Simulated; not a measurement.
# Li, r2SCAN: a self-consistent calculation at fixed positions

Program: an electronic-structure code (development build), plane waves with its own PAW datasets. The cell is a known structure type with other elements put in, then strained and with its atoms displaced. It was generated, and needn't be a real material.

## Input

Lengths are in Å, energies in eV and positions fractional. Keys for the starting density, mixing and convergence are left out.

```yaml
crystal:
  lattice:
    - [-0.030965, 1.914193, 1.903977]
    - [1.864571, 0.026444, 1.846567]
    - [1.872202, 1.864415, 0.018813]
  atoms:
    - { symbol: Li, position: [0.039478, 0.933236, 0.991434] }
kpoints:
  mp_grid: { grid: [8, 8, 8], shift: [0.5, 0.0, 0.0] }
magnetization:
  spin_polarized: false
scf:
  occupations: { method: gaussian, width: 0.0202 }
  lower_state_search: "off"
hamiltonian:
  pseudopotentials: { kind: paw }
  xc: r2scan
basis:
  ecutwfc: 500
```

## Result

- Free energy: -204.9055 eV per cell, -204.9055 eV per atom (its zero depends on the PAW datasets)
- Energy extrapolated to zero smearing: -204.9055 eV per cell
- Valence electrons: 3
- k-points at the start of the run: 256
- Spin: not polarised

Electrons near each atom are the smooth valence density's integral over a sphere (radii in Å: Li 1.40). The spheres may overlap, only waves up to 11 Å⁻¹ are summed, and the values aren't ionic charges.

| Atom | Electrons |
|---|---|
| Li 1 | 2.82 |

Long-wave Fourier components of the smooth valence density, as its integral over the cell times exp(-iG·r), in electrons:

| h k l | d, Å | Re | Im |
|---|---|---|---|
| 1 0 0 | 2.219 | 1.50 | -0.38 |
| 1 1 1 | 2.171 | 1.49 | 0.34 |
| 0 0 1 | 2.141 | 1.52 | 0.08 |
| 0 1 0 | 2.130 | 1.39 | 0.62 |
| 0 1 1 | 1.883 | 1.29 | 0.66 |
| 1 0 1 | 1.875 | 1.42 | -0.28 |
| 1 1 0 | 1.864 | 1.42 | 0.25 |
| 2 1 1 | 1.350 | 1.12 | -0.03 |
| 1 0 -1 | 1.339 | 1.06 | -0.33 |
| 1 -1 0 | 1.337 | 0.87 | -0.69 |
| 1 1 2 | 1.321 | 1.05 | 0.30 |
| 1 2 1 | 1.312 | 0.87 | 0.65 |
| 0 1 -1 | 1.296 | 1.00 | 0.38 |
| 2 0 1 | 1.149 | 0.82 | -0.39 |

This state isn't known to be the ground state.
